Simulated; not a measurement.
# F2Hg2Se2Cu2, PBE0: a self-consistent calculation at fixed positions

Program: an electronic-structure code (development build), plane waves with its own PAW datasets. The cell is a known structure type with other elements put in, then strained and with its atoms displaced. It was generated, and needn't be a real material.

## Input

Lengths are in Å, energies in eV and positions fractional. Keys for the starting density, mixing and convergence are left out.

```yaml
crystal:
  lattice:
    - [4.053361, -0.010286, 0.045788]
    - [-0.010286, 4.058739, 0.056678]
    - [0.099644, 0.123343, 8.956234]
  atoms:
    - { symbol: F, position: [0.226706, 0.756669, 0.503391] }
    - { symbol: F, position: [0.758823, 0.278252, 0.489305] }
    - { symbol: Hg, position: [0.242954, 0.24753, 0.153846] }
    - { symbol: Hg, position: [0.742194, 0.727488, 0.836385] }
    - { symbol: Se, position: [0.233311, 0.256152, 0.679069] }
    - { symbol: Se, position: [0.766327, 0.755208, 0.328252] }
    - { symbol: Cu, position: [0.236146, 0.757223, 0.982289] }
    - { symbol: Cu, position: [0.76702, 0.262464, 0.013949] }
kpoints:
  mp_grid: { grid: [3, 3, 1], shift: [0, 0, 0] }
magnetization:
  spin_polarized: false
scf:
  occupations: { method: cold, width: 0.0143 }
hamiltonian:
  pseudopotentials: { kind: paw }
  xc: pbe0
basis:
  ecutwfc: 420
```

## Result

The hybrid ran on the mesh above. Its free energy and density were then corrected to a 5×5×2 mesh, by adding the change that a PBE run showed between the two meshes.

- Free energy: -53425.0101 eV per cell, -6678.1263 eV per atom (its zero depends on the PAW datasets)
- Valence electrons: 124
- k-points at the start of the run: 5
- Spin: not polarised

Electrons near each atom are the smooth valence density's integral over a sphere (radii in Å: F 0.96, Hg 1.40, Se 1.40, Cu 1.40). The spheres may overlap, only waves up to 11 Å⁻¹ are summed, and the values aren't ionic charges.

| Atom | Electrons |
|---|---|
| F 1 | 6.59 |
| F 2 | 6.60 |
| Hg 3 | 18.69 |
| Hg 4 | 18.67 |
| Se 5 | 14.42 |
| Se 6 | 14.37 |
| Cu 7 | 18.66 |
| Cu 8 | 18.72 |

Long-wave Fourier components of the smooth valence density, as its integral over the cell times exp(-iG·r), in electrons:

| h k l | d, Å | Re | Im |
|---|---|---|---|
| 0 0 1 | 8.952 | 29.5 | 1.08 |
| 0 0 2 | 4.476 | 16.8 | 1.24 |
| 0 1 0 | 4.058 | -3.36 | -0.06 |
| 1 0 0 | 4.053 | 6.92 | -0.01 |
| 0 1 1 | 3.735 | -6.91 | -3.83 |
| 1 0 1 | 3.724 | 1.64 | -2.34 |
| 1 0 -1 | 3.661 | -0.19 | -0.15 |
| 0 1 -1 | 3.658 | 5.46 | 1.02 |
| 0 1 2 | 3.049 | -45.4 | -1.42 |
| 1 0 2 | 3.038 | -32.7 | -1.53 |
| 0 0 3 | 2.984 | 13.6 | -3.50 |
| 1 0 -2 | 2.971 | 37.3 | 0.55 |
| 0 1 -2 | 2.965 | 43.9 | 0.34 |
| 1 -1 0 | 2.875 | 5.44 | -3.17 |

This state isn't known to be the ground state.
